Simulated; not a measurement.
# Ag3SiO3, PBE: a self-consistent calculation at fixed positions

Program: an electronic-structure code (development build), plane waves with its own PAW datasets. The cell is a known structure type with other elements put in, then strained and with its atoms displaced. It was generated, and needn't be a real material.

## Input

Lengths are in Å, energies in eV and positions fractional. Keys for the starting density, mixing and convergence are left out.

```yaml
crystal:
  lattice:
    - [5.09992, 2.942924, 1.114765]
    - [-5.155864, 2.999327, 1.217177]
    - [0.020873, -5.952928, 1.192972]
  atoms:
    - { symbol: Ag, position: [0.493696, 0.496025, 0.998822] }
    - { symbol: Ag, position: [0.002584, 0.494045, 0.49184] }
    - { symbol: Ag, position: [0.490795, 0.986137, 0.505144] }
    - { symbol: Si, position: [0.996034, 0.999464, 0.0006] }
    - { symbol: O, position: [0.850243, 0.12149, 0.98234] }
    - { symbol: O, position: [0.989983, 0.852684, 0.130467] }
    - { symbol: O, position: [0.139451, 0.003806, 0.863198] }
kpoints:
  mp_grid: { grid: [6, 6, 6], shift: [0.5, 0.0, 0.0] }
magnetization:
  spin_polarized: false
scf:
  occupations: { method: fermi_dirac }
  lower_state_search: "off"
hamiltonian:
  pseudopotentials: { kind: paw }
  xc: pbe
basis:
  ecutwfc: 420
```

## Result

- Free energy: -25104.8005 eV per cell, -3586.4001 eV per atom (its zero depends on the PAW datasets)
- Energy extrapolated to zero smearing: -25104.7856 eV per cell
- Valence electrons: 79
- k-points at the start of the run: 108
- Spin: not polarised

Electrons near each atom are the smooth valence density's integral over a sphere (radii in Å: Ag 1.40, Si 1.40, O 0.95). The spheres may overlap, only waves up to 11 Å⁻¹ are summed, and the values aren't ionic charges.

| Atom | Electrons |
|---|---|
| Ag 1 | 17.95 |
| Ag 2 | 17.91 |
| Ag 3 | 17.97 |
| Si 4 | 9.63 |
| O 5 | 6.02 |
| O 6 | 5.94 |
| O 7 | 5.93 |

Long-wave Fourier components of the smooth valence density, as its integral over the cell times exp(-iG·r), in electrons:

| h k l | d, Å | Re | Im |
|---|---|---|---|
| 0 1 -1 | 5.171 | -7.74 | -5.43 |
| 1 -1 0 | 5.127 | -7.40 | -1.17 |
| 1 0 -1 | 5.121 | -7.64 | 4.91 |
| 0 1 0 | 3.295 | -1.08 | 0.74 |
| 0 0 1 | 3.285 | -0.99 | 0.51 |
| 1 0 0 | 3.252 | -1.46 | -1.00 |
| 1 -2 1 | 2.978 | -15.0 | -1.06 |
| 1 1 -2 | 2.974 | -14.7 | -1.18 |
| 2 -1 -1 | 2.950 | -14.6 | -2.53 |
| 1 -1 -1 | 2.784 | 40.3 | -1.25 |
| 1 1 -1 | 2.757 | 38.7 | 2.68 |
| 1 -1 1 | 2.748 | 39.1 | -0.53 |
| 0 2 -2 | 2.585 | 28.6 | -6.62 |
| 2 -2 0 | 2.563 | 28.8 | -10.5 |

This state isn't known to be the ground state.
